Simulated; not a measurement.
# ZrN, PBE with spin-orbit coupling: a self-consistent calculation at fixed positions

Program: an electronic-structure code (development build), plane waves with its own PAW datasets. The cell matches entry 9008778 of the Crystallography Open Database, at 0.999 times its volume per atom.

## Input

Lengths are in Å, energies in eV and positions fractional. Keys for the starting density, mixing and convergence are left out.

```yaml
crystal:
  lattice:
    - [0.0, 2.30412043, 2.30412043]
    - [2.30412043, 0.0, 2.30412043]
    - [2.30412043, 2.30412043, 0.0]
  atoms:
    - { symbol: Zr, position: [0.0, 0.0, 0.0] }
    - { symbol: "N", position: [0.5, 0.5, 0.5] }
kpoints:
  mp_grid: { grid: [7, 7, 7], shift: [0.0, 0.0, 0.0] }
magnetization:
  noncollinear: true
  spin_orbit: true
scf:
  occupations: { method: cold, width: 0.135 }
hamiltonian:
  pseudopotentials: { kind: paw_fr }
  xc: pbe
basis:
  ecutwfc: 420
```

## Result

- Free energy: -4572.1483 eV per cell, -2286.0741 eV per atom (its zero depends on the PAW datasets)
- Energy extrapolated to zero smearing: -4572.1478 eV per cell
- Valence electrons: 17
- k-points at the start of the run: 20
- Spin: spinor wavefunctions, with every site's spin moment under 0.01 μB

Electrons near each atom are the smooth valence density's integral over a sphere (radii in Å: Zr 1.40, N 1.02). The spheres may overlap, only waves up to 11 Å⁻¹ are summed, and the values aren't ionic charges.

| Atom | Electrons |
|---|---|
| Zr 1 | 10.31 |
| N 2 | 4.96 |

Long-wave Fourier components of the smooth valence density, as its integral over the cell times exp(-iG·r), in electrons:

| h k l | d, Å | Re | Im |
|---|---|---|---|
| 0 0 1 | 2.661 | 2.01 | 0.00 |
| 0 1 0 | 2.661 | 2.01 | 0.00 |
| 1 0 0 | 2.661 | 2.01 | 0.00 |
| 1 1 1 | 2.661 | 2.01 | 0.00 |
| 0 1 1 | 2.304 | 6.71 | 0.00 |
| 1 0 1 | 2.304 | 6.71 | 0.00 |
| 1 1 0 | 2.304 | 6.71 | 0.00 |
| 0 1 -1 | 1.629 | 3.17 | 0.00 |
| 1 0 -1 | 1.629 | 3.17 | 0.00 |
| 1 1 2 | 1.629 | 3.17 | 0.00 |
| 1 2 1 | 1.629 | 3.17 | 0.00 |
| 1 -1 0 | 1.629 | 3.17 | 0.00 |
| 2 1 1 | 1.629 | 3.17 | 0.00 |
| 0 1 2 | 1.389 | 0.25 | 0.00 |

This state isn't known to be the ground state.
